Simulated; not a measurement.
# Lu2Si2Al, PBE: a self-consistent calculation at fixed positions

Program: an electronic-structure code (development build), plane waves with its own PAW datasets. The cell matches entry 1526754 of the Crystallography Open Database, at 1.042 times its volume per atom.

## Input

Lengths are in Å, energies in eV and positions fractional. Keys for the starting density, mixing and convergence are left out.

```yaml
crystal:
  lattice:
    - [0.0, 0.0, 4.055622]
    - [4.265448, -2.869649, 2.027811]
    - [4.265448, 2.869649, -2.027811]
  atoms:
    - { symbol: Lu, position: [0.5, 0.71113, 0.71113] }
    - { symbol: Lu, position: [0.5, 0.28887, 0.28887] }
    - { symbol: Si, position: [0.7893, 0.7107, 0.2893] }
    - { symbol: Si, position: [0.2107, 0.2893, 0.7107] }
    - { symbol: Al, position: [0.0, 0.0, 0.0] }
kpoints:
  mp_grid: { grid: [5, 4, 4], shift: [0.0, 0.0, 0.0] }
magnetization:
  spin_polarized: false
scf:
  occupations: { method: fermi_dirac }
  lower_state_search: "off"
hamiltonian:
  pseudopotentials: { kind: paw }
  xc: pbe
basis:
  ecutwfc: 420
```

## Result

- Free energy: -31277.4026 eV per cell, -6255.4805 eV per atom (its zero depends on the PAW datasets)
- Energy extrapolated to zero smearing: -31277.3714 eV per cell
- Valence electrons: 61
- k-points at the start of the run: 27
- Spin: not polarised

Electrons near each atom are the smooth valence density's integral over a sphere (radii in Å: Lu 1.40, Si 1.40, Al 1.40). The spheres may overlap, only waves up to 11 Å⁻¹ are summed, and the values aren't ionic charges.

| Atom | Electrons |
|---|---|
| Lu 1 | 22.90 |
| Lu 2 | 22.90 |
| Si 3 | 3.48 |
| Si 4 | 3.48 |
| Al 5 | 2.13 |

Long-wave Fourier components of the smooth valence density, as its integral over the cell times exp(-iG·r), in electrons:

| h k l | d, Å | Re | Im |
|---|---|---|---|
| 0 0 1 | 4.762 | -9.79 | 0.00 |
| 0 1 0 | 4.762 | -9.79 | 0.00 |
| 0 1 1 | 4.265 | -30.1 | 0.00 |
| 1 0 -1 | 3.663 | 6.72 | 0.00 |
| 1 1 0 | 3.663 | 6.72 | 0.00 |
| 1 0 0 | 3.312 | -34.8 | 0.00 |
| 1 1 -1 | 3.312 | -34.8 | 0.00 |
| 0 1 -1 | 2.870 | 32.1 | 0.00 |
| 1 0 -2 | 2.616 | 28.2 | 0.00 |
| 1 1 1 | 2.616 | 28.2 | 0.00 |
| 1 2 0 | 2.616 | 28.2 | 0.00 |
| 1 -1 -1 | 2.616 | 28.2 | 0.00 |
| 0 1 2 | 2.548 | 20.4 | 0.00 |
| 0 2 1 | 2.548 | 20.4 | 0.00 |

This state isn't known to be the ground state.
